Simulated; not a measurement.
# Zr4TlSb7, LDA: a self-consistent calculation at fixed positions

Program: an electronic-structure code (development build), plane waves with its own PAW datasets. The cell is a crystal's, with a point defect. It was generated, and needn't be a real material.

## Input

Lengths are in Å, energies in eV and positions fractional. Keys for the starting density, mixing and convergence are left out.

```yaml
crystal:
  lattice:
    - [7.165242, -0.070696, 0.026592]
    - [-0.093835, 9.742868, 0.209151]
    - [0.014424, 0.085472, 3.963507]
  atoms:
    - { symbol: Zr, position: [0.221326, 0.836698, 0.220883] }
    - { symbol: Zr, position: [0.770725, 0.165226, 0.744924] }
    - { symbol: Zr, position: [0.732304, 0.661279, 0.213374] }
    - { symbol: Zr, position: [0.262232, 0.359057, 0.751436] }
    - { symbol: Tl, position: [0.097466, 0.144147, 0.257361] }
    - { symbol: Sb, position: [0.904155, 0.84673, 0.752617] }
    - { symbol: Sb, position: [0.588514, 0.354276, 0.280883] }
    - { symbol: Sb, position: [0.399225, 0.66162, 0.751737] }
    - { symbol: Sb, position: [0.134056, 0.546853, 0.217357] }
    - { symbol: Sb, position: [0.882334, 0.46865, 0.747944] }
    - { symbol: Sb, position: [0.626384, 0.953817, 0.207776] }
    - { symbol: Sb, position: [0.354091, 0.060139, 0.757209] }
kpoints:
  mp_grid: { grid: [3, 2, 5], shift: [0.5, 0.5, 0.5] }
magnetization:
  spin_polarized: false
scf:
  occupations: { method: gaussian, width: 0.0143 }
  lower_state_search: "off"
hamiltonian:
  pseudopotentials: { kind: paw }
  xc: lda
basis:
  ecutwfc: 420
```

## Result

- Free energy: -71812.3721 eV per cell, -5984.3643 eV per atom (its zero depends on the PAW datasets)
- Energy extrapolated to zero smearing: -71812.3718 eV per cell
- Valence electrons: 166
- k-points at the start of the run: 15
- Spin: not polarised

Electrons near each atom are the smooth valence density's integral over a sphere (radii in Å: Zr 1.40, Tl 1.40, Sb 1.40). The spheres may overlap, only waves up to 11 Å⁻¹ are summed, and the values aren't ionic charges.

| Atom | Electrons |
|---|---|
| Zr 1 | 10.10 |
| Zr 2 | 10.00 |
| Zr 3 | 10.11 |
| Zr 4 | 10.11 |
| Tl 5 | 11.53 |
| Sb 6 | 13.29 |
| Sb 7 | 13.24 |
| Sb 8 | 13.31 |
| Sb 9 | 13.45 |
| Sb 10 | 13.38 |
| Sb 11 | 13.29 |
| Sb 12 | 13.30 |

Long-wave Fourier components of the smooth valence density, as its integral over the cell times exp(-iG·r), in electrons:

| h k l | d, Å | Re | Im |
|---|---|---|---|
| 0 1 0 | 9.735 | -2.70 | 3.75 |
| 1 0 0 | 7.164 | 0.76 | -1.86 |
| 1 -1 0 | 5.825 | -6.79 | -1.40 |
| 1 1 0 | 5.716 | -7.12 | 3.61 |
| 0 2 0 | 4.867 | 10.5 | -0.48 |
| 1 -2 0 | 4.064 | 14.4 | -1.59 |
| 1 2 0 | 3.990 | -8.32 | -1.15 |
| 0 0 1 | 3.961 | 6.22 | 3.04 |
| 0 1 1 | 3.725 | 5.64 | 6.29 |
| 0 1 -1 | 3.615 | -1.76 | 5.84 |
| 2 0 0 | 3.582 | -16.5 | 0.87 |
| 1 0 1 | 3.478 | 2.23 | 2.54 |
| 1 0 -1 | 3.455 | -1.11 | -4.16 |
| 2 -1 0 | 3.383 | 9.96 | 0.05 |

This state isn't known to be the ground state.
